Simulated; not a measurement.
# Lu4O3Br4, PBE: a self-consistent calculation at fixed positions

Program: an electronic-structure code (development build), plane waves with its own PAW datasets. The cell is a crystal's, with a point defect. It was generated, and needn't be a real material.

## Input

Lengths are in Å, energies in eV and positions fractional. Keys for the starting density, mixing and convergence are left out.

```yaml
crystal:
  lattice:
    - [4.038685, -0.190046, -0.063753]
    - [-0.349981, 7.598696, 0.029659]
    - [-0.143582, 0.036272, 8.65518]
  atoms:
    - { symbol: Lu, position: [0.25371, 0.371355, 0.108538] }
    - { symbol: Lu, position: [0.245393, 0.875704, 0.112535] }
    - { symbol: Lu, position: [0.743774, 0.12813, 0.890529] }
    - { symbol: Lu, position: [0.74811, 0.625398, 0.887545] }
    - { symbol: O, position: [0.244899, 0.624031, 0.944854] }
    - { symbol: O, position: [0.75366, 0.375214, 0.055555] }
    - { symbol: O, position: [0.743879, 0.879139, 0.05561] }
    - { symbol: Br, position: [0.25426, 0.127845, 0.326069] }
    - { symbol: Br, position: [0.246096, 0.620498, 0.330922] }
    - { symbol: Br, position: [0.748613, 0.369865, 0.676015] }
    - { symbol: Br, position: [0.754106, 0.876694, 0.665864] }
kpoints:
  mp_grid: { grid: [5, 3, 2], shift: [0.0, 0.0, 0.0] }
magnetization:
  spin_polarized: false
scf:
  occupations: { method: fermi_dirac }
  lower_state_search: "off"
hamiltonian:
  pseudopotentials: { kind: paw }
  xc: pbe
basis:
  ecutwfc: 420
```

## Result

- Free energy: -71783.1184 eV per cell, -6525.7380 eV per atom (its zero depends on the PAW datasets)
- Energy extrapolated to zero smearing: -71783.1147 eV per cell
- Valence electrons: 146
- k-points at the start of the run: 16
- Spin: not polarised

Electrons near each atom are the smooth valence density's integral over a sphere (radii in Å: Lu 1.40, O 0.95, Br 1.40). The spheres may overlap, only waves up to 11 Å⁻¹ are summed, and the values aren't ionic charges.

| Atom | Electrons |
|---|---|
| Lu 1 | 23.21 |
| Lu 2 | 23.17 |
| Lu 3 | 22.90 |
| Lu 4 | 23.17 |
| O 5 | 5.77 |
| O 6 | 5.78 |
| O 7 | 5.76 |
| Br 8 | 6.19 |
| Br 9 | 6.16 |
| Br 10 | 6.19 |
| Br 11 | 6.15 |

Long-wave Fourier components of the smooth valence density, as its integral over the cell times exp(-iG·r), in electrons:

| h k l | d, Å | Re | Im |
|---|---|---|---|
| 0 0 1 | 8.652 | 76.7 | -1.97 |
| 0 1 0 | 7.574 | -3.80 | 2.80 |
| 0 1 1 | 5.715 | -4.98 | 0.19 |
| 0 1 -1 | 5.682 | -2.28 | 4.57 |
| 0 0 2 | 4.326 | 16.7 | -3.36 |
| 1 0 0 | 4.024 | -0.71 | 4.92 |
| 0 2 0 | 3.787 | -1.34 | 4.90 |
| 0 1 2 | 3.766 | -4.89 | -1.85 |
| 0 1 -2 | 3.747 | -0.27 | 5.54 |
| 1 -1 0 | 3.699 | -3.39 | 1.97 |
| 1 0 -1 | 3.694 | 56.9 | 4.96 |
| 1 0 1 | 3.605 | -57.3 | 3.82 |
| 0 2 1 | 3.477 | 38.8 | 4.11 |
| 0 2 -1 | 3.462 | -40.4 | 4.89 |

This state isn't known to be the ground state.
